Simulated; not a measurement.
# Hf5B2Os4, a composed functional: a self-consistent calculation at fixed positions

Program: an electronic-structure code (development build), plane waves with its own PAW datasets. The cell is a stack of two films. It was generated, and needn't be a real material.

## Input

Lengths are in Å, energies in eV and positions fractional. Keys for the starting density, mixing and convergence are left out.

```yaml
crystal:
  lattice:
    - [3.196871, -0.073102, 0.027456]
    - [0.68371, 4.447713, 0.003161]
    - [0.106236, -0.009868, 12.406028]
  atoms:
    - { symbol: Hf, position: [0.233987, 0.191123, 0.095552] }
    - { symbol: B, position: [0.933338, 0.763047, 0.0596] }
    - { symbol: B, position: [0.464672, 0.66683, 0.111399] }
    - { symbol: Os, position: [0.335216, 0.20216, 0.313249], spin: 2.0 }
    - { symbol: Os, position: [0.239466, 0.688838, 0.497252], spin: 2.0 }
    - { symbol: Os, position: [0.282824, 0.197583, 0.685872], spin: 2.0 }
    - { symbol: Os, position: [0.324204, 0.716264, 0.880252], spin: 2.0 }
    - { symbol: Hf, position: [0.806165, 0.69381, 0.317009] }
    - { symbol: Hf, position: [0.785622, 0.203043, 0.501845] }
    - { symbol: Hf, position: [0.830309, 0.686348, 0.692529] }
    - { symbol: Hf, position: [0.80888, 0.214075, 0.881875] }
kpoints:
  mp_grid: { grid: [6, 4, 2], shift: [0.0, 0.0, 0.5] }
magnetization:
  spin_polarized: true
scf:
  occupations: { method: methfessel_paxton, width: 0.0184 }
hamiltonian:
  pseudopotentials: { kind: paw }
  xc:
    exchange: { pbe: { weight: 1.0, kappa: 0.919, mu: 0.2115 } }
    correlation: pbe
basis:
  ecutwfc: 420
```

## Result

- Free energy: -124381.0888 eV per cell, -11307.3717 eV per atom (its zero depends on the PAW datasets)
- Energy extrapolated to zero smearing: -124381.0886 eV per cell
- Valence electrons: 200
- k-points at the start of the run: 24
- Spin: collinear, with every site's spin moment under 0.01 μB

Electrons near each atom are the smooth valence density's integral over a sphere (radii in Å: Hf 1.40, B 1.15, Os 1.40). The spheres may overlap, only waves up to 11 Å⁻¹ are summed, and the values aren't ionic charges.

| Atom | Electrons |
|---|---|
| Hf 1 | 24.17 |
| B 2 | 2.95 |
| B 3 | 2.95 |
| Os 4 | 15.00 |
| Os 5 | 15.08 |
| Os 6 | 15.03 |
| Os 7 | 14.92 |
| Hf 8 | 24.25 |
| Hf 9 | 24.39 |
| Hf 10 | 24.36 |
| Hf 11 | 24.24 |

Long-wave Fourier components of the smooth valence density, as its integral over the cell times exp(-iG·r), in electrons:

| h k l | d, Å | Re | Im |
|---|---|---|---|
| 0 0 1 | 12.405 | -16.4 | 11.0 |
| 0 0 2 | 6.202 | -1.56 | 13.0 |
| 0 1 0 | 4.462 | 2.57 | -17.4 |
| 0 1 -1 | 4.200 | 11.7 | -13.4 |
| 0 1 1 | 4.197 | 5.38 | -19.1 |
| 0 0 3 | 4.135 | 2.52 | -1.41 |
| 0 1 -2 | 3.624 | 18.2 | -21.6 |
| 0 1 2 | 3.620 | 1.50 | -30.1 |
| 1 0 0 | 3.171 | 16.6 | 13.5 |
| 0 0 4 | 3.101 | -14.5 | -9.95 |
| 1 0 1 | 3.084 | -18.4 | -15.7 |
| 1 0 -1 | 3.059 | 9.78 | -27.7 |
| 0 1 -3 | 3.034 | -7.24 | 32.6 |
| 0 1 3 | 3.031 | -13.4 | 27.9 |

This state isn't known to be the ground state.
